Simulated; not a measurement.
# Ge6Ti2Y2O4In2, r2SCAN: a self-consistent calculation at fixed positions

Program: an electronic-structure code (development build), plane waves with its own PAW datasets. The cell is a stack of two films. It was generated, and needn't be a real material.

## Input

Lengths are in Å, energies in eV and positions fractional. Keys for the starting density, mixing and convergence are left out.

```yaml
crystal:
  lattice:
    - [6.117914, 0.035675, 0.010714]
    - [0.042821, 7.330955, 0.011586]
    - [0.013031, 0.011739, 7.454237]
  atoms:
    - { symbol: Ge, position: [0.71525, 0.069511, 0.104187] }
    - { symbol: Ge, position: [0.222435, 0.673503, 0.285604] }
    - { symbol: Ti, position: [0.482677, 0.357263, 0.190945] }
    - { symbol: Ti, position: [0.980357, 0.378384, 0.199888] }
    - { symbol: "Y", position: [0.731254, 0.721529, 0.247125] }
    - { symbol: "Y", position: [0.235066, 0.011282, 0.139048] }
    - { symbol: O, position: [0.509416, 0.630343, 0.818903] }
    - { symbol: O, position: [0.653685, 0.131054, 0.815521] }
    - { symbol: O, position: [0.141359, 0.270594, 0.81272] }
    - { symbol: O, position: [0.002375, 0.779214, 0.808754] }
    - { symbol: In, position: [0.328481, 0.967454, 0.58541] }
    - { symbol: In, position: [0.83497, 0.456859, 0.580616] }
    - { symbol: Ge, position: [0.703625, 0.842039, 0.571706] }
    - { symbol: Ge, position: [0.456937, 0.335104, 0.595913] }
    - { symbol: Ge, position: [0.960642, 0.083284, 0.574541] }
    - { symbol: Ge, position: [0.213289, 0.578537, 0.585794] }
kpoints:
  mp_grid: { grid: [3, 3, 3], shift: [0.5, 0.5, 0.0] }
magnetization:
  spin_polarized: false
scf:
  occupations: { method: cold, width: 0.0207 }
  lower_state_search: "off"
hamiltonian:
  pseudopotentials: { kind: paw }
  xc: r2scan
basis:
  ecutwfc: 500
```

## Result

- Free energy: -52027.7418 eV per cell, -3251.7339 eV per atom (its zero depends on the PAW datasets)
- Energy extrapolated to zero smearing: -52027.7416 eV per cell
- Valence electrons: 180
- k-points at the start of the run: 14
- Spin: not polarised

Electrons near each atom are the smooth valence density's integral over a sphere (radii in Å: Ge 1.40, Ti 1.40, Y 1.40, O 0.95, In 1.40). The spheres may overlap, only waves up to 11 Å⁻¹ are summed, and the values aren't ionic charges.

| Atom | Electrons |
|---|---|
| Ge 1 | 12.96 |
| Ge 2 | 13.20 |
| Ti 3 | 10.60 |
| Ti 4 | 10.58 |
| Y 5 | 8.98 |
| Y 6 | 8.79 |
| O 7 | 5.34 |
| O 8 | 5.40 |
| O 9 | 5.38 |
| O 10 | 5.34 |
| In 11 | 11.57 |
| In 12 | 11.54 |
| Ge 13 | 12.99 |
| Ge 14 | 12.83 |
| Ge 15 | 12.85 |
| Ge 16 | 13.01 |

Long-wave Fourier components of the smooth valence density, as its integral over the cell times exp(-iG·r), in electrons:

| h k l | d, Å | Re | Im |
|---|---|---|---|
| 0 0 1 | 7.454 | -35.3 | 0.82 |
| 0 1 0 | 7.331 | -0.39 | -2.66 |
| 1 0 0 | 6.118 | -0.63 | -0.10 |
| 0 1 1 | 5.235 | 12.5 | -5.31 |
| 0 1 -1 | 5.218 | 6.80 | -16.7 |
| 1 0 1 | 4.737 | -4.27 | 5.90 |
| 1 1 0 | 4.724 | 5.55 | 16.5 |
| 1 0 -1 | 4.721 | -2.26 | 7.97 |
| 1 -1 0 | 4.670 | -4.25 | 10.2 |
| 1 1 1 | 3.999 | 0.69 | 0.78 |
| 1 1 -1 | 3.982 | -0.43 | 2.98 |
| 1 -1 1 | 3.959 | -4.52 | 11.0 |
| 1 -1 -1 | 3.956 | -3.05 | -12.6 |
| 0 0 2 | 3.727 | -10.8 | -59.9 |

This state isn't known to be the ground state.
